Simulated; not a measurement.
# Pd2LaAl3, PBEsol: a self-consistent calculation at fixed positions

Program: an electronic-structure code (development build), plane waves with its own PAW datasets. The cell is strained, with displaced atoms. It was generated, and needn't be a real material.

## Input

Lengths are in Å, energies in eV and positions fractional. Keys for the starting density, mixing and convergence are left out.

```yaml
crystal:
  lattice:
    - [5.530016, 0.03259, 0.017314]
    - [-2.736784, 4.767814, -0.071675]
    - [0.013286, -0.055838, 4.265154]
  atoms:
    - { symbol: Pd, position: [0.308093, 0.63583, 0.029663] }
    - { symbol: Pd, position: [0.647893, 0.317244, 0.032053] }
    - { symbol: La, position: [0.971102, 0.98906, 0.96919] }
    - { symbol: Al, position: [0.492932, 0.996409, 0.487413] }
    - { symbol: Al, position: [0.499809, 0.491502, 0.489982] }
    - { symbol: Al, position: [0.997287, 0.46934, 0.487117] }
kpoints:
  mp_grid: { grid: [4, 4, 4], shift: [0.5, 0.5, 0.5] }
magnetization:
  spin_polarized: false
scf:
  occupations: { method: fermi_dirac }
  lower_state_search: "off"
hamiltonian:
  pseudopotentials: { kind: paw }
  xc: pbesol
basis:
  ecutwfc: 420
```

## Result

- Free energy: -21552.9591 eV per cell, -3592.1598 eV per atom (its zero depends on the PAW datasets)
- Energy extrapolated to zero smearing: -21552.9218 eV per cell
- Valence electrons: 56
- k-points at the start of the run: 32
- Spin: not polarised

Electrons near each atom are the smooth valence density's integral over a sphere (radii in Å: Pd 1.40, La 1.40, Al 1.40). The spheres may overlap, only waves up to 11 Å⁻¹ are summed, and the values aren't ionic charges.

| Atom | Electrons |
|---|---|
| Pd 1 | 17.44 |
| Pd 2 | 17.46 |
| La 3 | 8.21 |
| Al 4 | 2.23 |
| Al 5 | 2.27 |
| Al 6 | 2.26 |

Long-wave Fourier components of the smooth valence density, as the integral over the cell of the density times exp(-iG·r), in electrons:

| h k l | d, Å | Re | Im |
|---|---|---|---|
| 1 0 0 | 4.812 | -9.00 | -0.75 |
| 0 1 0 | 4.783 | -10.5 | -2.28 |
| 1 -1 0 | 4.763 | -8.88 | 1.11 |
| 0 0 1 | 4.264 | 30.5 | -4.68 |
| 0 1 -1 | 3.225 | -7.26 | -4.87 |
| 1 -1 1 | 3.207 | -6.75 | 3.75 |
| 1 0 -1 | 3.204 | -6.23 | -4.03 |
| 1 0 1 | 3.179 | -6.87 | 2.31 |
| 1 -1 -1 | 3.148 | -6.30 | -2.60 |
| 0 1 1 | 3.142 | -8.45 | 1.94 |
| 1 1 0 | 2.776 | 23.8 | 6.92 |
| 2 -1 0 | 2.765 | 24.4 | 3.88 |
| 1 -2 0 | 2.748 | 24.2 | -3.30 |
| 2 0 0 | 2.406 | -7.17 | -1.87 |

This state isn't known to be the ground state.
